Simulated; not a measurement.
# PbNiF6, PBE: a self-consistent calculation at fixed positions

Program: an electronic-structure code (development build), plane waves with its own PAW datasets. The cell is strained, with displaced atoms. It was generated, and needn't be a real material.

## Input

Lengths are in Å, energies in eV and positions fractional. Keys for the starting density, mixing and convergence are left out.

```yaml
crystal:
  lattice:
    - [2.647461, 4.645395, -0.080743]
    - [-2.49017, 4.554583, -0.068823]
    - [-0.063107, -3.144003, 4.714008]
  atoms:
    - { symbol: Pb, position: [0.507243, 0.54046, 0.506786] }
    - { symbol: Ni, position: [0.961307, 0.993421, 0.978946] }
    - { symbol: F, position: [0.257342, 0.63176, 0.782966] }
    - { symbol: F, position: [0.870613, 0.295632, 0.772513] }
    - { symbol: F, position: [0.642683, 0.846228, 0.762969] }
    - { symbol: F, position: [0.749756, 0.33293, 0.226358] }
    - { symbol: F, position: [0.124587, 0.777815, 0.301288] }
    - { symbol: F, position: [0.383727, 0.053547, 0.203443] }
kpoints:
  mp_grid: { grid: [4, 4, 4], shift: [0.0, 0.5, 0.5] }
magnetization:
  spin_polarized: false
scf:
  occupations: { method: fermi_dirac }
  lower_state_search: "off"
hamiltonian:
  pseudopotentials: { kind: paw }
  xc: pbe
basis:
  ecutwfc: 420
```

## Result

- Free energy: -22590.2096 eV per cell, -2823.7762 eV per atom (its zero depends on the PAW datasets)
- Energy extrapolated to zero smearing: -22590.1251 eV per cell
- Valence electrons: 74
- k-points at the start of the run: 32
- Spin: not polarised

Electrons near each atom are the smooth valence density's integral over a sphere (radii in Å: Pb 1.40, Ni 1.38, F 0.96). The spheres may overlap, only waves up to 11 Å⁻¹ are summed, and the values aren't ionic charges.

| Atom | Electrons |
|---|---|
| Pb 1 | 12.97 |
| Ni 2 | 17.90 |
| F 3 | 6.67 |
| F 4 | 6.71 |
| F 5 | 6.95 |
| F 6 | 6.75 |
| F 7 | 6.77 |
| F 8 | 6.62 |

Long-wave Fourier components of the smooth valence density, as its integral over the cell times exp(-iG·r), in electrons:

| h k l | d, Å | Re | Im |
|---|---|---|---|
| 0 0 1 | 4.662 | 8.81 | 2.88 |
| 1 1 -1 | 4.409 | 4.19 | 5.50 |
| 1 0 0 | 4.303 | 4.97 | 4.86 |
| 0 1 0 | 4.198 | 7.26 | 5.34 |
| 1 0 -1 | 3.849 | 26.2 | 2.05 |
| 1 1 0 | 3.784 | 28.8 | -2.10 |
| 0 1 -1 | 3.757 | 28.2 | -0.09 |
| 1 1 -2 | 2.828 | 18.8 | -3.28 |
| 1 0 1 | 2.747 | 12.2 | 5.19 |
| 0 1 1 | 2.725 | 14.8 | -6.96 |
| 2 1 -1 | 2.672 | 2.23 | 1.87 |
| 1 2 -1 | 2.592 | 8.18 | -1.82 |
| 1 -1 0 | 2.568 | 2.30 | 3.40 |
| 1 0 -2 | 2.404 | 4.40 | -6.64 |

This state isn't known to be the ground state.
